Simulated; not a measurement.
# Y4Zr2, PBE: a self-consistent calculation at fixed positions

Program: an electronic-structure code (development build), plane waves with its own PAW datasets. The cell is a known structure type with other elements put in, then strained and with its atoms displaced. It was generated, and needn't be a real material.

## Input

Lengths are in Å, energies in eV and positions fractional. Keys for the starting density, mixing and convergence are left out.

```yaml
crystal:
  lattice:
    - [-0.028808, 4.222233, 4.250927]
    - [4.131629, 0.024776, 4.197343]
    - [4.176445, 4.213466, -0.020041]
  atoms:
    - { symbol: "Y", position: [0.623147, 0.61471, 0.628732] }
    - { symbol: "Y", position: [0.124318, 0.627649, 0.624144] }
    - { symbol: "Y", position: [0.625365, 0.629722, 0.11228] }
    - { symbol: "Y", position: [0.620031, 0.119577, 0.631301] }
    - { symbol: Zr, position: [0.994342, 0.00296, 0.007469] }
    - { symbol: Zr, position: [0.248758, 0.257484, 0.238846] }
kpoints:
  mp_grid: { grid: [4, 4, 4], shift: [0.5, 0.5, 0.0] }
magnetization:
  spin_polarized: false
scf:
  occupations: { method: fermi_dirac, width: 0.0786 }
  lower_state_search: "off"
hamiltonian:
  pseudopotentials: { kind: paw }
  xc: pbe
basis:
  ecutwfc: 420
```

## Result

- Free energy: -23758.1925 eV per cell, -3959.6987 eV per atom (its zero depends on the PAW datasets)
- Energy extrapolated to zero smearing: -23758.0658 eV per cell
- Valence electrons: 68
- k-points at the start of the run: 32
- Spin: not polarised

Electrons near each atom are the smooth valence density's integral over a sphere (radii in Å: Y 1.40, Zr 1.40). The spheres may overlap, only waves up to 11 Å⁻¹ are summed, and the values aren't ionic charges.

| Atom | Electrons |
|---|---|
| Y 1 | 9.26 |
| Y 2 | 9.25 |
| Y 3 | 9.26 |
| Y 4 | 9.28 |
| Zr 5 | 9.87 |
| Zr 6 | 9.87 |

Long-wave Fourier components of the smooth valence density, as its integral over the cell times exp(-iG·r), in electrons:

| h k l | d, Å | Re | Im |
|---|---|---|---|
| 1 0 0 | 4.887 | -2.59 | 2.56 |
| 0 0 1 | 4.874 | -1.02 | 2.85 |
| 1 1 1 | 4.843 | -2.63 | -2.78 |
| 0 1 0 | 4.805 | -2.74 | 2.33 |
| 1 1 0 | 4.234 | -0.06 | 0.47 |
| 1 0 1 | 4.205 | -0.77 | -0.76 |
| 0 1 1 | 4.168 | -0.12 | -0.72 |
| 1 0 -1 | 2.997 | 11.8 | 1.10 |
| 2 1 1 | 2.996 | 11.8 | 0.48 |
| 0 1 -1 | 2.972 | 11.7 | 0.01 |
| 1 1 2 | 2.966 | 11.6 | -0.73 |
| 1 -1 0 | 2.954 | 11.6 | 0.39 |
| 1 2 1 | 2.944 | 11.6 | -1.29 |
| 2 1 0 | 2.565 | 11.1 | 10.9 |

This state isn't known to be the ground state.
